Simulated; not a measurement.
# Tl4Cl4O16, PBE: a self-consistent calculation at fixed positions

Program: an electronic-structure code (development build), plane waves with its own PAW datasets. The cell is a crystal's, with a point defect. It was generated, and needn't be a real material.

## Input

Lengths are in Å, energies in eV and positions fractional. Keys for the starting density, mixing and convergence are left out.

```yaml
crystal:
  lattice:
    - [-3.770639, 0.059064, 3.841722]
    - [3.89011, -7.610144, 3.843066]
    - [3.667598, 7.505759, 3.856808]
  atoms:
    - { symbol: Tl, position: [0.009447, 0.250755, 0.749308] }
    - { symbol: Tl, position: [0.997563, 0.743332, 0.259905] }
    - { symbol: Tl, position: [0.501149, 0.251555, 0.239839] }
    - { symbol: Tl, position: [0.496313, 0.755438, 0.761175] }
    - { symbol: Cl, position: [0.992852, 0.00066, 0.005181] }
    - { symbol: O, position: [0.020936, 0.500802, 0.498106] }
    - { symbol: Cl, position: [0.5, 0.001552, 0.512968] }
    - { symbol: Cl, position: [0.491104, 0.499549, 0.997094] }
    - { symbol: Cl, position: [0.002425, 0.068432, 0.193842] }
    - { symbol: O, position: [0.981837, 0.560139, 0.686158] }
    - { symbol: O, position: [0.486911, 0.063194, 0.689227] }
    - { symbol: O, position: [0.479209, 0.567051, 0.190428] }
    - { symbol: O, position: [0.251994, 0.063024, 0.429809] }
    - { symbol: O, position: [0.246222, 0.574155, 0.934876] }
    - { symbol: O, position: [0.7569, 0.061062, 0.928477] }
    - { symbol: O, position: [0.748311, 0.563023, 0.437011] }
    - { symbol: O, position: [0.230063, 0.055633, 0.938292] }
    - { symbol: O, position: [0.265851, 0.572692, 0.429403] }
    - { symbol: O, position: [0.739338, 0.061565, 0.430864] }
    - { symbol: O, position: [0.744051, 0.573365, 0.937113] }
    - { symbol: O, position: [0.988593, 0.301627, 0.431763] }
    - { symbol: O, position: [0.993817, 0.824848, 0.934057] }
    - { symbol: O, position: [0.5104, 0.305559, 0.942651] }
    - { symbol: O, position: [0.49403, 0.818922, 0.44275] }
kpoints:
  mp_grid: { grid: [4, 2, 2], shift: [0.0, 0.5, 0.5] }
magnetization:
  spin_polarized: false
scf:
  occupations: { method: fermi_dirac }
  lower_state_search: "off"
hamiltonian:
  pseudopotentials: { kind: paw }
  xc: pbe
total_charge: 2
basis:
  ecutwfc: 420
```

## Result

- Free energy: -59126.4244 eV per cell, -2463.6010 eV per atom (its zero depends on the PAW datasets)
- Energy extrapolated to zero smearing: -59126.1548 eV per cell
- Valence electrons: 174
- k-points at the start of the run: 8
- Spin: not polarised

Electrons near each atom are the smooth valence density's integral over a sphere (radii in Å: Tl 1.40, Cl 1.28, O 0.95). The spheres may overlap, only waves up to 11 Å⁻¹ are summed, and the values aren't ionic charges.

| Atom | Electrons |
|---|---|
| Tl 1 | 11.03 |
| Tl 2 | 11.04 |
| Tl 3 | 11.04 |
| Tl 4 | 11.03 |
| Cl 5 | 8.83 |
| O 6 | 5.25 |
| Cl 7 | 7.99 |
| Cl 8 | 7.36 |
| Cl 9 | 6.83 |
| O 10 | 5.22 |
| O 11 | 5.67 |
| O 12 | 5.48 |
| O 13 | 5.45 |
| O 14 | 5.46 |
| O 15 | 5.54 |
| O 16 | 5.17 |
| O 17 | 5.69 |
| O 18 | 5.21 |
| O 19 | 5.54 |
| O 20 | 5.48 |
| O 21 | 5.21 |
| O 22 | 5.66 |
| O 23 | 5.44 |
| O 24 | 5.56 |

Long-wave Fourier components of the smooth valence density, as its integral over the cell times exp(-iG·r), in electrons:

| h k l | d, Å | Re | Im |
|---|---|---|---|
| 0 1 0 | 8.862 | 2.57 | 0.42 |
| 0 0 1 | 8.698 | 1.48 | -0.61 |
| 0 1 -1 | 7.556 | 0.84 | -1.48 |
| 0 1 1 | 5.393 | -0.44 | 1.22 |
| 1 0 0 | 5.381 | -0.31 | -1.17 |
| 1 0 1 | 4.635 | -1.04 | 0.52 |
| 1 1 0 | 4.605 | 0.72 | -0.44 |
| 0 2 -1 | 4.599 | 1.22 | -0.42 |
| 1 -1 0 | 4.594 | -0.37 | 0.97 |
| 0 1 -2 | 4.530 | 4.69 | 0.02 |
| 1 0 -1 | 4.520 | -0.16 | 0.18 |
| 0 2 0 | 4.431 | 8.89 | -30.4 |
| 1 -1 1 | 4.430 | 12.0 | -26.6 |
| 0 0 2 | 4.349 | 9.20 | 31.7 |

This state isn't known to be the ground state.
